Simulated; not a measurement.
# O2Sr4Cr4Bi4, PBE +U: a self-consistent calculation at fixed positions

Program: an electronic-structure code (development build), plane waves with its own PAW datasets. The cell is a known structure type with other elements put in, at an estimated volume. It was generated, and needn't be a real material.

## Input

Lengths are in Å, energies in eV and positions fractional. Keys for the starting density, mixing and convergence are left out.

```yaml
crystal:
  lattice:
    - [2.32098213, 4.0200593, 0.0]
    - [-2.32098213, 4.0200593, 0.0]
    - [0.0, 0.0, 19.4231869]
  atoms:
    - { symbol: O, position: [0.3333, 0.3334, 0.75] }
    - { symbol: O, position: [0.6666, 0.6667, 0.25] }
    - { symbol: Sr, position: [0.0, 0.0, 0.0] }
    - { symbol: Sr, position: [0.0, 0.0, 0.5] }
    - { symbol: Cr, position: [0.3333, 0.3334, 0.6499] }
    - { symbol: Cr, position: [0.6666, 0.6667, 0.1499] }
    - { symbol: Cr, position: [0.3333, 0.3334, 0.8501] }
    - { symbol: Cr, position: [0.6667, 0.6667, 0.3501] }
    - { symbol: Bi, position: [0.3333, 0.3334, 0.3883] }
    - { symbol: Bi, position: [0.6666, 0.6667, 0.8883] }
    - { symbol: Bi, position: [0.3333, 0.3334, 0.1117] }
    - { symbol: Bi, position: [0.6667, 0.6667, 0.6117] }
    - { symbol: Sr, position: [0.0, 0.0, 0.25] }
    - { symbol: Sr, position: [0.0, 0.0, 0.75] }
kpoints:
  mp_grid: { grid: [5, 5, 1], shift: [0.0, 0.0, 0.0] }
magnetization:
  spin_polarized: true
scf:
  occupations: { method: fermi_dirac, width: 0.018 }
hamiltonian:
  pseudopotentials: { kind: paw }
  xc: pbe
  hubbard:
    projectors: all-electron-ortho-atomic
    sites: [{ species: Cr, l: d, u_eff: 4.15 }]
basis:
  ecutwfc: 420
```

## Result

- Free energy: -78407.6995 eV per cell, -5600.5500 eV per atom (its zero depends on the PAW datasets)
- Energy extrapolated to zero smearing: -78407.6990 eV per cell
- Valence electrons: 168
- k-points at the start of the run: 13
- Spin: collinear
- Total spin moment of the cell: about 16.0 μB

Electrons near each atom are the smooth valence density's integral over a sphere (radii in Å: O 0.95, Sr 1.40, Cr 1.40, Bi 1.40). The spheres may overlap, only waves up to 11 Å⁻¹ are summed, and the values aren't ionic charges. The spin moments are the program's own, from other spheres that don't overlap.

| Atom | Electrons | Spin moment, μB |
|---|---|---|
| O 1 | 5.69 | -0.13 |
| O 2 | 5.69 | -0.13 |
| Sr 3 | 8.00 | -0.02 |
| Sr 4 | 8.00 | -0.02 |
| Cr 5 | 13.32 | 3.12 |
| Cr 6 | 13.32 | 3.12 |
| Cr 7 | 13.32 | 3.12 |
| Cr 8 | 13.32 | 3.12 |
| Bi 9 | 13.05 | -0.18 |
| Bi 10 | 13.05 | -0.18 |
| Bi 11 | 13.05 | -0.18 |
| Bi 12 | 13.05 | -0.18 |
| Sr 13 | 8.03 | 0.04 |
| Sr 14 | 8.03 | 0.04 |

Long-wave Fourier components of the smooth valence density, as its integral over the cell times exp(-iG·r), in electrons:

| h k l | d, Å | Re | Im |
|---|---|---|---|
| 0 0 2 | 9.712 | -18.9 | 0.00 |
| 0 0 4 | 4.856 | -42.9 | 0.00 |
| 1 1 0 | 4.020 | -23.3 | 0.01 |
| 0 1 0 | 4.020 | -23.3 | 0.02 |
| 1 0 0 | 4.020 | -23.3 | -0.01 |
| 1 1 1 | 3.937 | -16.7 | 0.00 |
| 1 1 -1 | 3.937 | 16.7 | -0.01 |
| 0 1 1 | 3.937 | 16.7 | -0.01 |
| 0 1 -1 | 3.937 | -16.7 | 0.01 |
| 1 0 1 | 3.937 | 16.7 | 0.00 |
| 1 0 -1 | 3.937 | -16.7 | -0.01 |
| 1 1 2 | 3.714 | 8.22 | 0.00 |
| 1 1 -2 | 3.714 | 8.22 | 0.00 |
| 0 1 2 | 3.714 | 8.23 | 0.00 |

This state isn't known to be the ground state.
